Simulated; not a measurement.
# Si12Os12La6, revPBE: a self-consistent calculation at fixed positions

Program: an electronic-structure code (development build), plane waves with its own PAW datasets. The cell is a slab in vacuum. It was generated, and needn't be a real material.

## Input

Lengths are in Å, energies in eV and positions fractional. Keys for the starting density, mixing and convergence are left out.

```yaml
crystal:
  lattice:
    - [10.557886, 0.0, 0.0]
    - [-0.791428, 4.010952, 0.0]
    - [0.0, 0.0, 21.198528]
  atoms:
    - { symbol: Si, position: [0.678926, 0.34638, 0.093557] }
    - { symbol: Si, position: [0.601374, 0.296328, 0.278709] }
    - { symbol: Si, position: [0.526602, 0.236054, 0.463798] }
    - { symbol: Si, position: [0.265212, 0.622981, 0.055443] }
    - { symbol: Si, position: [0.192708, 0.577066, 0.239445] }
    - { symbol: Si, position: [0.122378, 0.53312, 0.421692] }
    - { symbol: Os, position: [0.367795, 0.676854, 0.159559] }
    - { symbol: Os, position: [0.284876, 0.616315, 0.343147] }
    - { symbol: Os, position: [0.212043, 0.581557, 0.526915] }
    - { symbol: Os, position: [0.506626, 0.245368, 0.171878] }
    - { symbol: Os, position: [0.429979, 0.186478, 0.357204] }
    - { symbol: Os, position: [0.359928, 0.134382, 0.540711] }
    - { symbol: Os, position: [0.402436, 0.191723, 0.064385] }
    - { symbol: Os, position: [0.319, 0.142984, 0.250887] }
    - { symbol: Os, position: [0.251049, 0.122322, 0.434754] }
    - { symbol: Os, position: [0.544299, 0.772098, 0.078814] }
    - { symbol: Os, position: [0.467138, 0.707495, 0.265607] }
    - { symbol: Os, position: [0.39898, 0.669186, 0.451077] }
    - { symbol: La, position: [0.824754, 0.914428, 0.012453] }
    - { symbol: La, position: [0.752219, 0.863252, 0.197078] }
    - { symbol: La, position: [0.678891, 0.811342, 0.380559] }
    - { symbol: La, position: [0.114449, 0.053983, 0.135824] }
    - { symbol: La, position: [0.036049, 0.995027, 0.320472] }
    - { symbol: La, position: [0.969951, 0.964976, 0.50669] }
    - { symbol: Si, position: [0.889612, 0.428404, 0.11379] }
    - { symbol: Si, position: [0.811328, 0.388017, 0.298277] }
    - { symbol: Si, position: [0.734864, 0.334204, 0.482793] }
    - { symbol: Si, position: [0.05273, 0.523866, 0.034664] }
    - { symbol: Si, position: [0.978354, 0.481722, 0.218843] }
    - { symbol: Si, position: [0.900585, 0.41875, 0.404692] }
kpoints:
  mp_grid: { grid: [2, 5, 1], shift: [0.5, 0.5, 0.0] }
magnetization:
  spin_polarized: false
scf:
  occupations: { method: fermi_dirac }
  lower_state_search: "off"
hamiltonian:
  pseudopotentials: { kind: paw }
  xc: revpbe
basis:
  ecutwfc: 420
```

## Result

- Free energy: -181925.6472 eV per cell, -6064.1882 eV per atom (its zero depends on the PAW datasets)
- Energy extrapolated to zero smearing: -181925.3034 eV per cell
- Valence electrons: 306
- k-points at the start of the run: 5
- Spin: not polarised

Electrons near each atom are the smooth valence density's integral over a sphere (radii in Å: Si 1.40, Os 1.40, La 1.40). The spheres may overlap, only waves up to 11 Å⁻¹ are summed, and the values aren't ionic charges.

| Atom | Electrons |
|---|---|
| Si 1 | 3.92 |
| Si 2 | 4.13 |
| Si 3 | 4.12 |
| Si 4 | 3.74 |
| Si 5 | 4.17 |
| Si 6 | 4.19 |
| Os 7 | 15.36 |
| Os 8 | 15.38 |
| Os 9 | 14.95 |
| Os 10 | 15.32 |
| Os 11 | 15.34 |
| Os 12 | 14.90 |
| Os 13 | 15.02 |
| Os 14 | 15.33 |
| Os 15 | 15.37 |
| Os 16 | 15.10 |
| Os 17 | 15.36 |
| Os 18 | 15.28 |
| La 19 | 8.27 |
| La 20 | 8.39 |
| La 21 | 8.39 |
| La 22 | 8.37 |
| La 23 | 8.39 |
| La 24 | 8.24 |
| Si 25 | 3.76 |
| Si 26 | 3.76 |
| Si 27 | 3.49 |
| Si 28 | 3.46 |
| Si 29 | 3.73 |
| Si 30 | 3.68 |

Long-wave Fourier components of the smooth valence density, as its integral over the cell times exp(-iG·r), in electrons:

| h k l | d, Å | Re | Im |
|---|---|---|---|
| 0 0 1 | 21.198 | -39.7 | -166 |
| 0 0 2 | 10.599 | 24.8 | -12.3 |
| 1 0 0 | 10.358 | -72.7 | -76.1 |
| 1 0 1 | 9.307 | -38.4 | 96.6 |
| 1 0 -1 | 9.307 | 28.6 | -6.22 |
| 1 0 2 | 7.408 | 17.4 | 1.06 |
| 1 0 -2 | 7.408 | 4.08 | -24.7 |
| 0 0 3 | 7.066 | -29.5 | -32.6 |
| 1 0 3 | 5.837 | 8.68 | 33.2 |
| 1 0 -3 | 5.837 | 6.12 | 5.23 |
| 0 0 4 | 5.300 | 12.2 | -19.7 |
| 2 0 0 | 5.179 | 0.71 | 55.5 |
| 2 0 1 | 5.031 | 54.9 | -22.8 |
| 2 0 -1 | 5.031 | 0.77 | -0.58 |

This state isn't known to be the ground state.
